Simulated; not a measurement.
# Si2Al2Na3, r2SCAN: a self-consistent calculation at fixed positions

Program: an electronic-structure code (development build), plane waves with its own PAW datasets. The cell is a known structure type with other elements put in, then strained and with its atoms displaced. It was generated, and needn't be a real material.

## Input

Lengths are in Å, energies in eV and positions fractional. Keys for the starting density, mixing and convergence are left out.

```yaml
crystal:
  lattice:
    - [-0.065087, 0.036397, 4.416247]
    - [3.745194, -0.014552, -0.054902]
    - [1.87119, 8.792201, -2.163947]
  atoms:
    - { symbol: Si, position: [0.364866, 0.637324, 0.727614] }
    - { symbol: Si, position: [0.628914, 0.359471, 0.282231] }
    - { symbol: Al, position: [0.425699, 0.066883, 0.87298] }
    - { symbol: Al, position: [0.574175, 0.944124, 0.130313] }
    - { symbol: Na, position: [0.994187, 0.514108, 0.997912] }
    - { symbol: Na, position: [0.18614, 0.804896, 0.36766] }
    - { symbol: Na, position: [0.812356, 0.173257, 0.629776] }
kpoints:
  mp_grid: { grid: [4, 5, 2], shift: [0.5, 0.0, 0.0] }
magnetization:
  spin_polarized: false
scf:
  occupations: { method: cold, width: 0.0102 }
  lower_state_search: "off"
hamiltonian:
  pseudopotentials: { kind: paw }
  xc: r2scan
basis:
  ecutwfc: 500
```

## Result

- Free energy: -6822.9264 eV per cell, -974.7038 eV per atom (its zero depends on the PAW datasets)
- Energy extrapolated to zero smearing: -6822.9263 eV per cell
- Valence electrons: 41
- k-points at the start of the run: 20
- Spin: not polarised

Electrons near each atom are the smooth valence density's integral over a sphere (radii in Å: Si 1.40, Al 1.40, Na 1.40). The spheres may overlap, only waves up to 11 Å⁻¹ are summed, and the values aren't ionic charges.

| Atom | Electrons |
|---|---|
| Si 1 | 3.40 |
| Si 2 | 3.37 |
| Al 3 | 2.53 |
| Al 4 | 2.47 |
| Na 5 | 8.35 |
| Na 6 | 8.33 |
| Na 7 | 8.32 |

Long-wave Fourier components of the smooth valence density, as its integral over the cell times exp(-iG·r), in electrons:

| h k l | d, Å | Re | Im |
|---|---|---|---|
| 0 0 1 | 8.817 | -0.79 | 0.03 |
| 0 0 2 | 4.408 | 1.91 | 0.46 |
| 1 0 0 | 4.299 | 7.73 | 0.23 |
| 1 0 -1 | 4.266 | 8.37 | 0.00 |
| 0 1 0 | 3.668 | -1.87 | 0.93 |
| 0 1 1 | 3.657 | -1.97 | 0.94 |
| 1 0 1 | 3.558 | -4.01 | 0.14 |
| 1 0 -2 | 3.503 | -4.25 | 0.46 |
| 0 1 -1 | 3.168 | -17.0 | 0.00 |
| 0 1 2 | 3.147 | -17.0 | -0.80 |
| 0 0 3 | 2.939 | 17.1 | 0.44 |
| 1 -1 -1 | 2.897 | 7.60 | -1.64 |
| 1 1 0 | 2.815 | 7.41 | 1.37 |
| 1 0 2 | 2.777 | 18.9 | 0.61 |

This state isn't known to be the ground state.
